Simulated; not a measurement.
# Au4Bi8, r2SCAN: a self-consistent calculation at fixed positions

Program: an electronic-structure code (development build), plane waves with its own PAW datasets. The cell is a known structure type with other elements put in, at an estimated volume, with no exact symmetry. It was generated, and needn't be a real material.

## Input

Lengths are in Å, energies in eV and positions fractional. Keys for the starting density, mixing and convergence are left out.

```yaml
crystal:
  lattice:
    - [7.05561771, 0.11896723, 0.05003292]
    - [0.11896723, 7.00326532, -0.04323873]
    - [0.05003292, -0.04323873, 6.98389741]
  atoms:
    - { symbol: Au, position: [0.991253, 0.01144, 0.990986] }
    - { symbol: Au, position: [0.5085, 0.011097, 0.503489] }
    - { symbol: Au, position: [0.508335, 0.487337, 0.01254] }
    - { symbol: Au, position: [0.996001, 0.506532, 0.499741] }
    - { symbol: Bi, position: [0.385936, 0.37484, 0.36456] }
    - { symbol: Bi, position: [0.098937, 0.621193, 0.877499] }
    - { symbol: Bi, position: [0.871526, 0.122496, 0.618946] }
    - { symbol: Bi, position: [0.621832, 0.887434, 0.117652] }
    - { symbol: Bi, position: [0.61804, 0.632435, 0.622807] }
    - { symbol: Bi, position: [0.883627, 0.362297, 0.133758] }
    - { symbol: Bi, position: [0.136577, 0.878907, 0.368699] }
    - { symbol: Bi, position: [0.368026, 0.133584, 0.881139] }
kpoints:
  mp_grid: { grid: [3, 3, 3], shift: [0.0, 0.5, 0.0] }
magnetization:
  spin_polarized: false
scf:
  occupations: { method: fermi_dirac }
  lower_state_search: "off"
hamiltonian:
  pseudopotentials: { kind: paw }
  xc: r2scan
basis:
  ecutwfc: 500
```

## Result

- Free energy: -151942.2134 eV per cell, -12661.8511 eV per atom (its zero depends on the PAW datasets)
- Energy extrapolated to zero smearing: -151942.1181 eV per cell
- Valence electrons: 196
- k-points at the start of the run: 14
- Spin: not polarised

Electrons near each atom are the smooth valence density's integral over a sphere (radii in Å: Au 1.40, Bi 1.40). The spheres may overlap, only waves up to 11 Å⁻¹ are summed, and the values aren't ionic charges.

| Atom | Electrons |
|---|---|
| Au 1 | 17.92 |
| Au 2 | 17.90 |
| Au 3 | 17.87 |
| Au 4 | 17.86 |
| Bi 5 | 12.82 |
| Bi 6 | 12.79 |
| Bi 7 | 12.81 |
| Bi 8 | 12.79 |
| Bi 9 | 12.78 |
| Bi 10 | 12.84 |
| Bi 11 | 12.78 |
| Bi 12 | 12.82 |

Long-wave Fourier components of the smooth valence density, as its integral over the cell times exp(-iG·r), in electrons:

| h k l | d, Å | Re | Im |
|---|---|---|---|
| 1 0 0 | 7.052 | 0.21 | 3.54 |
| 0 1 0 | 7.000 | 1.50 | -4.93 |
| 0 0 1 | 6.983 | 0.83 | -2.01 |
| 1 1 0 | 5.055 | -1.04 | 2.24 |
| 1 0 1 | 4.998 | -0.17 | 2.34 |
| 0 1 -1 | 4.975 | 2.37 | -4.86 |
| 1 0 -1 | 4.926 | 3.05 | -3.02 |
| 0 1 1 | 4.912 | -1.56 | -1.26 |
| 1 -1 0 | 4.886 | -0.71 | -1.20 |
| 1 1 1 | 4.097 | 26.1 | -3.24 |
| 1 1 -1 | 4.092 | 27.0 | 3.34 |
| 1 -1 1 | 4.039 | 29.5 | 1.29 |
| 1 -1 -1 | 3.968 | 29.5 | -0.68 |
| 2 0 0 | 3.526 | 56.8 | -0.24 |

This state isn't known to be the ground state.
